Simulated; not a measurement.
# Cl5Be2K, r2SCAN: a self-consistent calculation at fixed positions

Program: an electronic-structure code (development build), plane waves with its own PAW datasets. The cell is a known structure type with other elements put in, at an estimated volume, with no exact symmetry. It was generated, and needn't be a real material.

## Input

Lengths are in Å, energies in eV and positions fractional. Keys for the starting density, mixing and convergence are left out.

```yaml
crystal:
  lattice:
    - [4.732539, 2.794221, 0.0]
    - [4.776437, -2.794221, 0.0]
    - [0.127275, -0.041003, -7.291371]
  atoms:
    - { symbol: Cl, position: [0.323, 0.315, 0.2] }
    - { symbol: Cl, position: [0.584, 0.916, 0.475] }
    - { symbol: Be, position: [0.695, 0.605, 0.587] }
    - { symbol: Cl, position: [0.661, 0.673, 0.825] }
    - { symbol: Cl, position: [0.034, 0.366, 0.533] }
    - { symbol: Be, position: [0.36, 0.26, 0.437] }
    - { symbol: Cl, position: [0.47, 0.48, 0.53] }
    - { symbol: K, position: [0.0, 0.0, 0.0] }
kpoints:
  mp_grid: { grid: [4, 4, 3], shift: [0.0, 0.0, 0.5] }
magnetization:
  spin_polarized: false
scf:
  occupations: { method: fermi_dirac, width: 0.0388 }
  lower_state_search: "off"
hamiltonian:
  pseudopotentials: { kind: paw }
  xc: r2scan
basis:
  ecutwfc: 500
```

## Result

- Free energy: -7154.5455 eV per cell, -894.3182 eV per atom (its zero depends on the PAW datasets)
- Energy extrapolated to zero smearing: -7154.5455 eV per cell
- Valence electrons: 48
- k-points at the start of the run: 26
- Spin: not polarised

Electrons near each atom are the smooth valence density's integral over a sphere (radii in Å: Cl 1.28, Be 1.31, K 1.40). The spheres may overlap, only waves up to 11 Å⁻¹ are summed, and the values aren't ionic charges.

| Atom | Electrons |
|---|---|
| Cl 1 | 6.44 |
| Cl 2 | 6.68 |
| Be 3 | 5.00 |
| Cl 4 | 6.43 |
| Cl 5 | 6.66 |
| Be 6 | 5.03 |
| Cl 7 | 6.65 |
| K 8 | 7.77 |

Long-wave Fourier components of the smooth valence density, as its integral over the cell times exp(-iG·r), in electrons:

| h k l | d, Å | Re | Im |
|---|---|---|---|
| 0 0 1 | 7.291 | -8.59 | 1.31 |
| 0 1 0 | 4.834 | -3.28 | -2.62 |
| 1 0 0 | 4.801 | -4.41 | 0.49 |
| 1 1 0 | 4.754 | -5.34 | -2.35 |
| 0 1 1 | 4.055 | 1.43 | -0.10 |
| 1 0 1 | 4.017 | 1.49 | 0.48 |
| 1 1 1 | 4.014 | 17.3 | 2.44 |
| 0 1 -1 | 4.004 | 16.5 | 5.39 |
| 1 0 -1 | 4.003 | 17.1 | -0.62 |
| 1 1 -1 | 3.951 | 0.73 | -1.03 |
| 0 0 2 | 3.646 | 12.9 | -1.20 |
| 0 1 2 | 2.930 | -0.98 | 2.36 |
| 1 1 2 | 2.917 | 7.50 | -2.57 |
| 1 0 2 | 2.909 | -0.36 | -0.55 |

This state isn't known to be the ground state.
